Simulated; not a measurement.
# Sr2NBr, r2SCAN: a self-consistent calculation at fixed positions

Program: an electronic-structure code (development build), plane waves with its own PAW datasets. The cell is strained, with displaced atoms. It was generated, and needn't be a real material.

## Input

Lengths are in Å, energies in eV and positions fractional. Keys for the starting density, mixing and convergence are left out.

```yaml
crystal:
  lattice:
    - [3.989428, 0.041697, 0.063627]
    - [-1.958603, 3.459764, -0.042203]
    - [0.093707, -2.342612, 7.39087]
  atoms:
    - { symbol: Sr, position: [0.221284, 0.437631, 0.681149] }
    - { symbol: Sr, position: [0.768204, 0.529987, 0.318873] }
    - { symbol: "N", position: [0.499791, 0.971845, 0.498259] }
    - { symbol: Br, position: [0.990054, 0.98676, 0.992588] }
kpoints:
  mp_grid: { grid: [5, 5, 3], shift: [0.0, 0.5, 0.0] }
magnetization:
  spin_polarized: false
scf:
  occupations: { method: fermi_dirac, width: 0.0913 }
  lower_state_search: "off"
hamiltonian:
  pseudopotentials: { kind: paw }
  xc: r2scan
basis:
  ecutwfc: 500
```

## Result

- Free energy: -10293.9331 eV per cell, -2573.4833 eV per atom (its zero depends on the PAW datasets)
- Energy extrapolated to zero smearing: -10293.9331 eV per cell
- Valence electrons: 32
- k-points at the start of the run: 38
- Spin: not polarised

Electrons near each atom are the smooth valence density's integral over a sphere (radii in Å: Sr 1.40, N 1.02, Br 1.40). The spheres may overlap, only waves up to 11 Å⁻¹ are summed, and the values aren't ionic charges.

| Atom | Electrons |
|---|---|
| Sr 1 | 8.08 |
| Sr 2 | 8.08 |
| N 3 | 4.68 |
| Br 4 | 6.15 |

Long-wave Fourier components of the smooth valence density, as the integral over the cell of the density times exp(-iG·r), in electrons:

| h k l | d, Å | Re | Im |
|---|---|---|---|
| 0 0 1 | 7.381 | -6.02 | 0.23 |
| 0 0 2 | 3.691 | 0.76 | 0.47 |
| 1 0 0 | 3.462 | 1.17 | 0.28 |
| 0 1 -1 | 3.441 | 1.14 | -0.39 |
| 1 -1 0 | 3.373 | 1.06 | 0.53 |
| 0 1 0 | 3.314 | -2.64 | -0.04 |
| 1 0 -1 | 3.306 | -2.63 | -0.31 |
| 1 -1 1 | 3.304 | -2.64 | 0.14 |
| 1 0 1 | 2.987 | 14.2 | 0.61 |
| 0 1 -2 | 2.955 | 14.0 | 1.31 |
| 1 -1 -1 | 2.876 | 13.5 | -1.35 |
| 1 -1 2 | 2.752 | 4.74 | 0.29 |
| 0 1 1 | 2.728 | 4.63 | 0.27 |
| 1 0 -2 | 2.709 | 4.52 | 0.17 |

This state isn't known to be the ground state.
